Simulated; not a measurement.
# O4Zr2, a composed functional: a self-consistent calculation at fixed positions

Program: an electronic-structure code (development build), plane waves with its own PAW datasets. The cell is strained, with displaced atoms. It was generated, and needn't be a real material.

## Input

Lengths are in Å, energies in eV and positions fractional. Keys for the starting density, mixing and convergence are left out.

```yaml
crystal:
  lattice:
    - [3.559819, 0.006786, 0.000109]
    - [0.006786, 3.543335, 0.004852]
    - [0.000158, 0.006997, 5.121517]
  atoms:
    - { symbol: O, position: [0.284474, 0.230565, 0.468984] }
    - { symbol: O, position: [0.254484, 0.269224, 0.920583] }
    - { symbol: O, position: [0.732589, 0.732841, 0.563911] }
    - { symbol: O, position: [0.759624, 0.749944, 0.039013] }
    - { symbol: Zr, position: [0.726066, 0.265036, 0.246545] }
    - { symbol: Zr, position: [0.222616, 0.780302, 0.758734] }
kpoints:
  mp_grid: { grid: [3, 3, 2], shift: [0, 0, 0] }
magnetization:
  spin_polarized: false
scf:
  occupations: { method: fermi_dirac }
hamiltonian:
  pseudopotentials: { kind: paw }
  xc:
    exchange: pbe
    correlation: pbe
    exx: [{ coeff: 0.275, omega: 1.097 }, { coeff: 0.061 }]
total_charge: 1
basis:
  ecutwfc: 420
```

## Result

The hybrid ran on the mesh above. Its free energy and density were then corrected to a 5×5×4 mesh, by adding the change that a PBE run showed between the two meshes.

- Free energy: -10661.4787 eV per cell, -1776.9131 eV per atom (its zero depends on the PAW datasets)
- Valence electrons: 47
- k-points at the start of the run: 10
- Spin: not polarised

Electrons near each atom are the smooth valence density's integral over a sphere (radii in Å: O 0.95, Zr 1.40). The spheres may overlap, only waves up to 11 Å⁻¹ are summed, and the values aren't ionic charges.

| Atom | Electrons |
|---|---|
| O 1 | 5.73 |
| O 2 | 5.82 |
| O 3 | 5.73 |
| O 4 | 5.78 |
| Zr 5 | 10.16 |
| Zr 6 | 10.58 |

Long-wave Fourier components of the smooth valence density, as its integral over the cell times exp(-iG·r), in electrons:

| h k l | d, Å | Re | Im |
|---|---|---|---|
| 0 0 1 | 5.122 | 0.41 | 2.43 |
| 1 0 0 | 3.560 | -1.29 | 0.09 |
| 0 1 0 | 3.543 | 0.13 | 0.00 |
| 1 0 1 | 2.923 | 13.4 | 2.10 |
| 1 0 -1 | 2.923 | -10.3 | -1.29 |
| 0 1 1 | 2.918 | -11.1 | 1.92 |
| 0 1 -1 | 2.910 | 10.0 | -0.19 |
| 0 0 2 | 2.561 | 2.64 | 0.47 |
| 1 1 0 | 2.516 | -6.33 | 0.53 |
| 1 -1 0 | 2.506 | 6.64 | -4.01 |
| 1 1 1 | 2.260 | 0.88 | -0.41 |
| 1 1 -1 | 2.256 | -0.07 | 2.47 |
| 1 -1 -1 | 2.253 | -0.26 | -0.52 |
| 1 -1 1 | 2.250 | -0.25 | 2.81 |

This state isn't known to be the ground state.
